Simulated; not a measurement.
# CsIReIn3, a composed functional: a self-consistent calculation at fixed positions

Program: an electronic-structure code (development build), plane waves with its own PAW datasets. The cell is a stack of two films. It was generated, and needn't be a real material.

## Input

Lengths are in Å, energies in eV and positions fractional. Keys for the starting density, mixing and convergence are left out.

```yaml
crystal:
  lattice:
    - [4.465149, -0.033629, 0.076855]
    - [-0.033629, 4.574006, -0.060693]
    - [0.164531, -0.129931, 10.119728]
  atoms:
    - { symbol: Cs, position: [0.130945, 0.433303, 0.118087] }
    - { symbol: I, position: [0.622443, 0.906066, 0.365794] }
    - { symbol: Re, position: [0.620842, 0.003591, 0.610645] }
    - { symbol: In, position: [0.56968, 0.522822, 0.81125] }
    - { symbol: In, position: [0.055991, 0.959591, 0.831744] }
    - { symbol: In, position: [0.109018, 0.514132, 0.609996] }
kpoints:
  mp_grid: { grid: [4, 4, 2], shift: [0.5, 0.0, 0.0] }
magnetization:
  spin_polarized: false
scf:
  occupations: { method: fermi_dirac }
  lower_state_search: "off"
hamiltonian:
  pseudopotentials: { kind: paw }
  xc: { exchange: { b88: 0.47, slater: 0.53 }, correlation: vwn5 }
basis:
  ecutwfc: 420
```

## Result

- Free energy: -40558.1545 eV per cell, -6759.6924 eV per atom (its zero depends on the PAW datasets)
- Energy extrapolated to zero smearing: -40558.0477 eV per cell
- Valence electrons: 80
- k-points at the start of the run: 16
- Spin: not polarised

Electrons near each atom are the smooth valence density's integral over a sphere (radii in Å: Cs 1.40, I 1.40, Re 1.40, In 1.40). The spheres may overlap, only waves up to 11 Å⁻¹ are summed, and the values aren't ionic charges.

| Atom | Electrons |
|---|---|
| Cs 1 | 6.70 |
| I 2 | 15.21 |
| Re 3 | 13.40 |
| In 4 | 11.51 |
| In 5 | 11.48 |
| In 6 | 11.40 |

Long-wave Fourier components of the smooth valence density, as its integral over the cell times exp(-iG·r), in electrons:

| h k l | d, Å | Re | Im |
|---|---|---|---|
| 0 0 1 | 10.113 | -14.6 | 21.6 |
| 0 0 2 | 5.056 | -9.89 | 2.33 |
| 0 1 0 | 4.572 | 7.46 | 9.80 |
| 1 0 0 | 4.463 | -6.07 | 7.62 |
| 0 1 -1 | 4.207 | -10.6 | -0.26 |
| 1 0 1 | 4.134 | 12.3 | -5.66 |
| 0 1 1 | 4.127 | -10.0 | -9.55 |
| 1 0 -1 | 4.034 | 7.44 | -13.5 |
| 0 1 -2 | 3.436 | 10.4 | -15.7 |
| 1 0 2 | 3.402 | -6.75 | -10.9 |
| 0 0 3 | 3.371 | -0.25 | 2.70 |
| 0 1 2 | 3.349 | -9.22 | 10.0 |
| 1 0 -2 | 3.292 | 11.6 | 6.55 |
| 1 -1 0 | 3.217 | -2.10 | 17.2 |

This state isn't known to be the ground state.
